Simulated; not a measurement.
# ReO6YSr2, PBE: a self-consistent calculation at fixed positions

Program: an electronic-structure code (development build), plane waves with its own PAW datasets. The cell matches entry 1534232 of the Crystallography Open Database, at 1.049 times its volume per atom.

## Input

Lengths are in Å, energies in eV and positions fractional. Keys for the starting density, mixing and convergence are left out.

```yaml
crystal:
  lattice:
    - [0.0, 4.164117, 4.164117]
    - [4.164117, 0.0, 4.164117]
    - [4.164117, 4.164117, 0.0]
  atoms:
    - { symbol: Re, position: [0.0, 0.0, 0.0] }
    - { symbol: O, position: [0.75, 0.25, 0.25] }
    - { symbol: O, position: [0.25, 0.75, 0.25] }
    - { symbol: O, position: [0.25, 0.75, 0.75] }
    - { symbol: O, position: [0.75, 0.25, 0.75] }
    - { symbol: O, position: [0.25, 0.25, 0.75] }
    - { symbol: O, position: [0.75, 0.75, 0.25] }
    - { symbol: "Y", position: [0.5, 0.5, 0.5] }
    - { symbol: Sr, position: [0.25, 0.25, 0.25] }
    - { symbol: Sr, position: [0.75, 0.75, 0.75] }
kpoints:
  mp_grid: { grid: [4, 4, 4], shift: [0.0, 0.0, 0.0] }
magnetization:
  spin_polarized: false
scf:
  occupations: { method: fermi_dirac }
  lower_state_search: "off"
hamiltonian:
  pseudopotentials: { kind: paw }
  xc: pbe
basis:
  ecutwfc: 420
```

## Result

- Free energy: -25219.2827 eV per cell, -2521.9283 eV per atom (its zero depends on the PAW datasets)
- Energy extrapolated to zero smearing: -25219.1882 eV per cell
- Valence electrons: 82
- k-points at the start of the run: 8
- Spin: not polarised

Electrons near each atom are the smooth valence density's integral over a sphere (radii in Å: Re 1.40, O 0.95, Y 1.40, Sr 1.40). The spheres may overlap, only waves up to 11 Å⁻¹ are summed, and the values aren't ionic charges.

| Atom | Electrons |
|---|---|
| Re 1 | 13.64 |
| O 2 | 5.68 |
| O 3 | 5.68 |
| O 4 | 5.68 |
| O 5 | 5.68 |
| O 6 | 5.68 |
| O 7 | 5.68 |
| Y 8 | 9.77 |
| Sr 9 | 7.95 |
| Sr 10 | 7.95 |

Long-wave Fourier components of the smooth valence density, as its integral over the cell times exp(-iG·r), in electrons:

| h k l | d, Å | Re | Im |
|---|---|---|---|
| 0 0 1 | 4.808 | 3.44 | 0.00 |
| 0 1 0 | 4.808 | 3.44 | 0.00 |
| 1 0 0 | 4.808 | 3.44 | 0.00 |
| 1 1 1 | 4.808 | 3.44 | 0.00 |
| 0 1 1 | 4.164 | 15.7 | 0.00 |
| 1 0 1 | 4.164 | 15.7 | 0.00 |
| 1 1 0 | 4.164 | 15.7 | 0.00 |
| 0 1 -1 | 2.945 | 13.2 | 0.00 |
| 1 0 -1 | 2.945 | 13.2 | 0.00 |
| 1 1 2 | 2.945 | 13.2 | 0.00 |
| 1 2 1 | 2.945 | 13.2 | 0.00 |
| 1 -1 0 | 2.945 | 13.2 | 0.00 |
| 2 1 1 | 2.945 | 13.2 | 0.00 |
| 0 1 2 | 2.511 | 2.25 | 0.00 |

This state isn't known to be the ground state.
